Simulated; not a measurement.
# COH2, PBE: a self-consistent calculation at fixed positions

Program: an electronic-structure code (development build), plane waves with its own PAW datasets. The system is an isolated atom, molecule or cluster in a periodic box.

## Input

Lengths are in Å, energies in eV and positions fractional. Keys for the starting density, mixing and convergence are left out.

```yaml
crystal:
  lattice:
    - [9.840368, 0.0, 0.0]
    - [0.0, 9.577557, 0.0]
    - [0.0, 0.0, 8.37875]
  atoms:
    - { symbol: C, position: [0.501963619, 0.484281953, 0.496633087] }
    - { symbol: O, position: [0.601257257, 0.409684334, 0.497621706] }
    - { symbol: H, position: [0.398742743, 0.430001255, 0.531699201] }
    - { symbol: H, position: [0.500867473, 0.590315666, 0.468300799] }
kpoints:
  mp_grid: { grid: [1, 1, 1], shift: [0.0, 0.0, 0.0] }
magnetization:
  spin_polarized: false
scf:
  occupations: { method: fermi_dirac }
  lower_state_search: "off"
hamiltonian:
  pseudopotentials: { kind: paw }
  xc: pbe
basis:
  ecutwfc: 420
```

## Result

- Free energy: -848.7224 eV per cell, -212.1806 eV per atom (its zero depends on the PAW datasets)
- Energy extrapolated to zero smearing: -848.7224 eV per cell
- Valence electrons: 12
- k-points at the start of the run: 1
- Spin: not polarised

Electrons near each atom are the smooth valence density's integral over a sphere (radii in Å: C 1.06, O 0.95, H 0.66). The spheres may overlap, only waves up to 11 Å⁻¹ are summed, and the values aren't ionic charges.

| Atom | Electrons |
|---|---|
| C 1 | 5.03 |
| O 2 | 5.91 |
| H 3 | 0.79 |
| H 4 | 0.94 |

Long-wave Fourier components of the smooth valence density, as its integral over the cell times exp(-iG·r), in electrons:

| h k l | d, Å | Re | Im |
|---|---|---|---|
| 1 0 0 | 9.840 | -10.1 | 3.12 |
| 0 1 0 | 9.578 | -10.3 | -3.54 |
| 0 0 1 | 8.379 | -11.3 | -0.16 |
| 1 1 0 | 6.863 | 10.4 | 0.22 |
| 1 -1 0 | 6.863 | 7.04 | -5.21 |
| 1 0 1 | 6.380 | 9.69 | -2.82 |
| 1 0 -1 | 6.380 | 9.37 | -3.15 |
| 0 1 1 | 6.306 | 9.81 | 3.50 |
| 0 1 -1 | 6.306 | 9.58 | 3.23 |
| 1 1 1 | 5.309 | -10.1 | -0.39 |
| 1 1 -1 | 5.309 | -9.55 | 0.01 |
| 1 -1 1 | 5.309 | -6.66 | 4.90 |
| 1 -1 -1 | 5.309 | -6.59 | 5.05 |
| 2 0 0 | 4.920 | 5.68 | -4.50 |

This state isn't known to be the ground state.
